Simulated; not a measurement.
# Sb2Te2Se, Hartree-Fock: a self-consistent calculation at fixed positions

Program: an electronic-structure code (development build), plane waves with its own PAW datasets. The cell is strained, with displaced atoms. It was generated, and needn't be a real material.

## Input

Lengths are in Å, energies in eV and positions fractional. Keys for the starting density, mixing and convergence are left out.

```yaml
crystal:
  lattice:
    - [2.079932, 3.760784, 0.039462]
    - [-1.866038, 3.637293, 0.053196]
    - [-0.104021, -2.338557, 10.283277]
  atoms:
    - { symbol: Sb, position: [0.44281, 0.378785, 0.197637] }
    - { symbol: Sb, position: [0.580528, 0.592758, 0.818341] }
    - { symbol: Te, position: [0.788924, 0.826319, 0.338913] }
    - { symbol: Te, position: [0.214362, 0.199914, 0.660181] }
    - { symbol: Se, position: [0.93396, 0.980161, 0.005109] }
kpoints:
  mp_grid: { grid: [3, 3, 1], shift: [0, 0, 0] }
magnetization:
  spin_polarized: false
scf:
  occupations: { method: fermi_dirac }
hamiltonian:
  pseudopotentials: { kind: paw }
  xc: hf
basis:
  ecutwfc: 420
```

## Result

The hybrid ran on the mesh above. Its free energy and density were then corrected to a 5×5×2 mesh, by adding the change that a PBE run showed between the two meshes.

- Free energy: -32110.6857 eV per cell, -6422.1371 eV per atom (its zero depends on the PAW datasets)
- Valence electrons: 78
- k-points at the start of the run: 5
- Spin: not polarised

Electrons near each atom are the smooth valence density's integral over a sphere (radii in Å: Sb 1.40, Te 1.40, Se 1.40). The spheres may overlap, only waves up to 11 Å⁻¹ are summed, and the values aren't ionic charges.

| Atom | Electrons |
|---|---|
| Sb 1 | 12.99 |
| Sb 2 | 12.81 |
| Te 3 | 14.31 |
| Te 4 | 14.16 |
| Se 5 | 15.07 |

Long-wave Fourier components of the smooth valence density, as the integral over the cell of the density times exp(-iG·r), in electrons:

| h k l | d, Å | Re | Im |
|---|---|---|---|
| 0 0 1 | 10.312 | 9.74 | -1.06 |
| 0 0 2 | 5.156 | -14.5 | 0.77 |
| 1 1 -1 | 3.656 | -4.62 | 5.88 |
| 1 1 0 | 3.613 | 1.98 | 8.08 |
| 1 0 0 | 3.546 | -1.95 | 6.08 |
| 1 0 -1 | 3.472 | -8.19 | 5.41 |
| 0 0 3 | 3.437 | 15.2 | 1.68 |
| 0 1 0 | 3.379 | 4.63 | -0.46 |
| 0 1 -1 | 3.301 | -3.37 | 4.26 |
| 1 1 -2 | 3.300 | 9.81 | 2.77 |
| 1 0 1 | 3.246 | 11.3 | 5.82 |
| 1 1 1 | 3.207 | 46.8 | 3.27 |
| 0 1 1 | 3.128 | 6.66 | -0.45 |
| 1 0 -2 | 3.083 | 41.8 | 5.44 |

This state isn't known to be the ground state.
